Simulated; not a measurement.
# CO2, r2SCAN50: a self-consistent calculation at fixed positions

Program: an electronic-structure code (development build), plane waves with its own PAW datasets. The system is an isolated atom, molecule or cluster in a periodic box.

## Input

Lengths are in Å, energies in eV and positions fractional. Keys for the starting density, mixing and convergence are left out.

```yaml
crystal:
  lattice:
    - [10.59525, 0.0, 0.0]
    - [0.0, 10.38859, 0.0]
    - [0.0, 0.0, 11.217081]
  atoms:
    - { symbol: C, position: [0.454432507, 0.4851768, 0.476557888] }
    - { symbol: O, position: [0.479741997, 0.536527474, 0.570759431] }
    - { symbol: O, position: [0.545567493, 0.463472526, 0.429240569] }
kpoints:
  mp_grid: { grid: [1, 1, 1], shift: [0, 0, 0] }
magnetization:
  spin_polarized: false
scf:
  occupations: { method: fermi_dirac }
hamiltonian:
  pseudopotentials: { kind: paw }
  xc: r2scan50
basis:
  ecutwfc: 500
```

## Result

- Free energy: -1379.8220 eV per cell, -459.9407 eV per atom (its zero depends on the PAW datasets)
- Valence electrons: 16
- k-points at the start of the run: 1
- Spin: not polarised

Electrons near each atom are the smooth valence density's integral over a sphere (radii in Å: C 1.06, O 0.95). The spheres may overlap, only waves up to 11 Å⁻¹ are summed, and the values aren't ionic charges.

| Atom | Electrons |
|---|---|
| C 1 | 5.93 |
| O 2 | 5.96 |
| O 3 | 6.11 |

Long-wave Fourier components of the smooth valence density, as its integral over the cell times exp(-iG·r), in electrons:

| h k l | d, Å | Re | Im |
|---|---|---|---|
| 0 0 1 | 11.217 | -14.3 | -0.43 |
| 1 0 0 | 10.595 | -15.1 | -0.01 |
| 0 1 0 | 10.389 | -15.1 | -0.28 |
| 1 0 1 | 7.702 | 14.4 | 0.39 |
| 1 0 -1 | 7.702 | 12.5 | -0.26 |
| 0 1 1 | 7.622 | 12.2 | 0.67 |
| 0 1 -1 | 7.622 | 14.7 | -0.15 |
| 1 1 0 | 7.418 | 14.7 | 0.23 |
| 1 -1 0 | 7.418 | 13.7 | -0.21 |
| 1 1 1 | 6.187 | -12.9 | -0.65 |
| 1 1 -1 | 6.187 | -13.4 | 0.11 |
| 1 -1 1 | 6.187 | -14.4 | -0.10 |
| 1 -1 -1 | 6.187 | -10.2 | 0.38 |
| 0 0 2 | 5.609 | 9.81 | 0.75 |

This state isn't known to be the ground state.
